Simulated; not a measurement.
# NaScTe2, a composed functional: a self-consistent calculation at fixed positions

Program: an electronic-structure code (development build), plane waves with its own PAW datasets. The cell is a known structure type with other elements put in, at an estimated volume, with no exact symmetry. It was generated, and needn't be a real material.

## Input

Lengths are in Å, energies in eV and positions fractional. Keys for the starting density, mixing and convergence are left out.

```yaml
crystal:
  lattice:
    - [4.14265618, 0.00940428, -0.00120599]
    - [-2.06318393, 3.57489755, 0.00891507]
    - [-2.07075968, 1.2055737, 7.45425988]
  atoms:
    - { symbol: Na, position: [0.049274, 0.885868, 0.973731] }
    - { symbol: Sc, position: [0.540501, 0.551637, 0.476586] }
    - { symbol: Te, position: [0.260141, 0.68513, 0.728362] }
    - { symbol: Te, position: [0.699335, 0.275128, 0.284974] }
kpoints:
  mp_grid: { grid: [5, 5, 3], shift: [0.0, 0.5, 0.5] }
magnetization:
  spin_polarized: false
scf:
  occupations: { method: fermi_dirac }
  lower_state_search: "off"
hamiltonian:
  pseudopotentials: { kind: paw }
  xc: { exchange: { slater: 0.21, pbe: 0.79 }, correlation: pbe }
basis:
  ecutwfc: 420
```

## Result

- Free energy: -17475.7118 eV per cell, -4368.9280 eV per atom (its zero depends on the PAW datasets)
- Energy extrapolated to zero smearing: -17475.7109 eV per cell
- Valence electrons: 52
- k-points at the start of the run: 38
- Spin: not polarised

Electrons near each atom are the smooth valence density's integral over a sphere (radii in Å: Na 1.40, Sc 1.40, Te 1.40). The spheres may overlap, only waves up to 11 Å⁻¹ are summed, and the values aren't ionic charges.

| Atom | Electrons |
|---|---|
| Na 1 | 8.32 |
| Sc 2 | 9.62 |
| Te 3 | 14.23 |
| Te 4 | 14.34 |

Long-wave Fourier components of the smooth valence density, as its integral over the cell times exp(-iG·r), in electrons:

| h k l | d, Å | Re | Im |
|---|---|---|---|
| 0 0 1 | 7.451 | -6.56 | 0.21 |
| 0 0 2 | 3.725 | -7.04 | 6.22 |
| 1 0 0 | 3.548 | -4.26 | -0.85 |
| 1 -1 -1 | 3.535 | 8.56 | -5.42 |
| 0 1 0 | 3.532 | -7.39 | 6.16 |
| 1 0 -1 | 3.418 | -6.69 | -9.25 |
| 0 1 1 | 3.413 | -7.45 | 2.62 |
| 1 -1 0 | 3.405 | -8.13 | -5.55 |
| 1 0 1 | 3.025 | 31.8 | -0.02 |
| 1 -1 -2 | 3.017 | 20.1 | -6.77 |
| 0 1 -1 | 3.008 | 29.8 | 3.74 |
| 0 1 2 | 2.800 | 7.82 | 6.24 |
| 1 0 -2 | 2.798 | 9.11 | 1.18 |
| 1 -1 1 | 2.790 | -6.72 | -5.95 |

This state isn't known to be the ground state.
